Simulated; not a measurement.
# CdBr2Se2O6NaRb3Be2F8, a composed functional: a self-consistent calculation at fixed positions

Program: an electronic-structure code (development build), plane waves with its own PAW datasets. The cell is a stack of two films. It was generated, and needn't be a real material.

## Input

Lengths are in Å, energies in eV and positions fractional. Keys for the starting density, mixing and convergence are left out.

```yaml
crystal:
  lattice:
    - [5.591506, 0.227729, -0.044463]
    - [-3.027384, -6.168941, 0.164818]
    - [-0.094901, -0.299203, 12.684518]
  atoms:
    - { symbol: Cd, position: [0.26342, 0.487649, 0.387605] }
    - { symbol: Br, position: [0.545184, 0.022044, 0.308236] }
    - { symbol: Br, position: [0.371863, 0.717604, 0.038588] }
    - { symbol: Se, position: [0.800153, 0.541785, 0.226607] }
    - { symbol: Se, position: [0.129169, 0.227753, 0.120412] }
    - { symbol: O, position: [0.568664, 0.648381, 0.271877] }
    - { symbol: O, position: [0.094231, 0.651093, 0.263036] }
    - { symbol: O, position: [0.758495, 0.527039, 0.071401] }
    - { symbol: O, position: [0.282352, 0.081512, 0.064169] }
    - { symbol: O, position: [0.126742, 0.202529, 0.259626] }
    - { symbol: O, position: [0.865947, 0.129632, 0.070342] }
    - { symbol: Na, position: [0.914986, 0.184996, 0.606989] }
    - { symbol: Rb, position: [0.881021, 0.14155, 0.8983] }
    - { symbol: Rb, position: [0.526649, 0.498067, 0.693736] }
    - { symbol: Rb, position: [0.24823, 0.864733, 0.536811] }
    - { symbol: Be, position: [0.604884, 0.546108, 0.482897] }
    - { symbol: Be, position: [0.225515, 0.875582, 0.773037] }
    - { symbol: F, position: [0.576963, 0.497202, 0.937849] }
    - { symbol: F, position: [0.2399, 0.866605, 0.882069] }
    - { symbol: F, position: [0.795294, 0.391104, 0.524503] }
    - { symbol: F, position: [0.266613, 0.377549, 0.539593] }
    - { symbol: F, position: [0.721268, 0.812419, 0.552835] }
    - { symbol: F, position: [0.093924, 0.987665, 0.730016] }
    - { symbol: F, position: [0.064468, 0.564378, 0.713851] }
    - { symbol: F, position: [0.515986, 0.98897, 0.725319] }
kpoints:
  mp_grid: { grid: [4, 3, 2], shift: [0.0, 0.5, 0.5] }
magnetization:
  spin_polarized: false
scf:
  occupations: { method: fermi_dirac }
  lower_state_search: "off"
hamiltonian:
  pseudopotentials: { kind: paw }
  xc:
    exchange: { pbe: { weight: 1.0, kappa: 0.649, mu: 0.1154 } }
    correlation: pbe
basis:
  ecutwfc: 420
```

## Result

- Free energy: -45429.3704 eV per cell, -1817.1748 eV per atom (its zero depends on the PAW datasets)
- Energy extrapolated to zero smearing: -45429.2009 eV per cell
- Valence electrons: 198
- k-points at the start of the run: 12
- Spin: not polarised

Electrons near each atom are the smooth valence density's integral over a sphere (radii in Å: Cd 1.40, Br 1.40, Se 1.40, O 0.95, Na 1.40, Rb 1.40, Be 1.31, F 0.96). The spheres may overlap, only waves up to 11 Å⁻¹ are summed, and the values aren't ionic charges.

| Atom | Electrons |
|---|---|
| Cd 1 | 18.89 |
| Br 2 | 5.89 |
| Br 3 | 5.71 |
| Se 4 | 16.50 |
| Se 5 | 17.51 |
| O 6 | 5.51 |
| O 7 | 5.89 |
| O 8 | 5.30 |
| O 9 | 5.49 |
| O 10 | 5.57 |
| O 11 | 6.12 |
| Na 12 | 8.61 |
| Rb 13 | 7.58 |
| Rb 14 | 7.53 |
| Rb 15 | 7.49 |
| Be 16 | 2.11 |
| Be 17 | 6.89 |
| F 18 | 6.51 |
| F 19 | 6.78 |
| F 20 | 6.65 |
| F 21 | 6.75 |
| F 22 | 6.66 |
| F 23 | 6.81 |
| F 24 | 6.65 |
| F 25 | 6.75 |

Long-wave Fourier components of the smooth valence density, as its integral over the cell times exp(-iG·r), in electrons:

| h k l | d, Å | Re | Im |
|---|---|---|---|
| 0 0 1 | 12.673 | -7.27 | -16.6 |
| 0 0 2 | 6.337 | -6.19 | -21.9 |
| 0 1 0 | 6.036 | -23.7 | -9.72 |
| 0 1 1 | 5.550 | 11.1 | 21.2 |
| 0 1 -1 | 5.354 | 23.5 | -35.4 |
| 1 -1 0 | 5.222 | 10.0 | 14.9 |
| 1 0 0 | 4.919 | 13.5 | -16.7 |
| 1 -1 -1 | 4.883 | 1.19 | -4.58 |
| 1 -1 1 | 4.775 | 12.4 | -27.6 |
| 1 0 1 | 4.598 | 1.28 | 1.14 |
| 1 0 -1 | 4.574 | 7.93 | 10.2 |
| 0 1 2 | 4.475 | -14.2 | -21.5 |
| 0 1 -2 | 4.273 | 19.1 | -1.73 |
| 0 0 3 | 4.224 | 5.64 | 5.87 |

This state isn't known to be the ground state.
